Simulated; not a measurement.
# Hg3Ge2S8K2, a composed functional: a self-consistent calculation at fixed positions

Program: an electronic-structure code (development build), plane waves with its own PAW datasets. The cell is a slab in vacuum. It was generated, and needn't be a real material.

## Input

Lengths are in Å, energies in eV and positions fractional. Keys for the starting density, mixing and convergence are left out.

```yaml
crystal:
  lattice:
    - [6.339465, 0.0, 0.0]
    - [-0.830226, -6.281268, 0.0]
    - [0.0, 0.0, 19.259311]
  atoms:
    - { symbol: Hg, position: [0.735575, 0.586835, 0.275093] }
    - { symbol: Hg, position: [0.211211, 0.134982, 0.275957] }
    - { symbol: Hg, position: [0.514661, 0.455941, 0.025997] }
    - { symbol: Ge, position: [0.123232, 0.551581, 0.14588] }
    - { symbol: Ge, position: [0.630281, 0.055129, 0.385113] }
    - { symbol: S, position: [0.280953, 0.704857, 0.243455] }
    - { symbol: S, position: [0.768141, 0.168508, 0.286996] }
    - { symbol: S, position: [0.258916, 0.716557, 0.049873] }
    - { symbol: S, position: [0.790539, 0.170352, 0.48256] }
    - { symbol: S, position: [0.807002, 0.602975, 0.150856] }
    - { symbol: S, position: [0.671586, 0.709773, 0.392186] }
    - { symbol: S, position: [0.194969, 0.207179, 0.138307] }
    - { symbol: S, position: [0.316244, 0.126487, 0.385476] }
    - { symbol: K, position: [0.666799, 0.032794, 0.135784] }
    - { symbol: K, position: [0.167254, 0.603649, 0.40528] }
kpoints:
  mp_grid: { grid: [3, 3, 1], shift: [0.5, 0.0, 0.0] }
magnetization:
  spin_polarized: false
scf:
  occupations: { method: fermi_dirac }
  lower_state_search: "off"
hamiltonian:
  pseudopotentials: { kind: paw }
  xc: { exchange: { pbe: 0.53, b88: 0.47 }, correlation: vwn5 }
basis:
  ecutwfc: 420
```

## Result

- Free energy: -60949.2893 eV per cell, -4063.2860 eV per atom (its zero depends on the PAW datasets)
- Energy extrapolated to zero smearing: -60949.1370 eV per cell
- Valence electrons: 154
- k-points at the start of the run: 5
- Spin: not polarised

Electrons near each atom are the smooth valence density's integral over a sphere (radii in Å: Hg 1.40, Ge 1.40, S 1.32, K 1.40). The spheres may overlap, only waves up to 11 Å⁻¹ are summed, and the values aren't ionic charges.

| Atom | Electrons |
|---|---|
| Hg 1 | 18.60 |
| Hg 2 | 18.66 |
| Hg 3 | 18.48 |
| Ge 4 | 13.44 |
| Ge 5 | 13.59 |
| S 6 | 5.29 |
| S 7 | 5.43 |
| S 8 | 5.29 |
| S 9 | 5.18 |
| S 10 | 5.55 |
| S 11 | 5.37 |
| S 12 | 5.27 |
| S 13 | 5.65 |
| K 14 | 7.84 |
| K 15 | 7.82 |

Long-wave Fourier components of the smooth valence density, as its integral over the cell times exp(-iG·r), in electrons:

| h k l | d, Å | Re | Im |
|---|---|---|---|
| 0 0 1 | 19.259 | 6.50 | -105 |
| 0 0 2 | 9.630 | -19.2 | 5.80 |
| 0 0 3 | 6.420 | 19.5 | -13.2 |
| 1 0 0 | 6.285 | -14.9 | 2.21 |
| 0 1 0 | 6.281 | -17.1 | -5.79 |
| 1 0 1 | 5.975 | -7.68 | -12.1 |
| 1 0 -1 | 5.975 | -7.49 | -12.1 |
| 0 1 1 | 5.972 | -31.4 | 9.86 |
| 0 1 -1 | 5.972 | -27.4 | -0.73 |
| 1 0 2 | 5.263 | -30.4 | -7.75 |
| 1 0 -2 | 5.263 | -9.29 | 11.7 |
| 0 1 2 | 5.261 | -4.09 | 19.6 |
| 0 1 -2 | 5.261 | -14.0 | -22.1 |
| 0 0 4 | 4.815 | 2.65 | -12.1 |

This state isn't known to be the ground state.
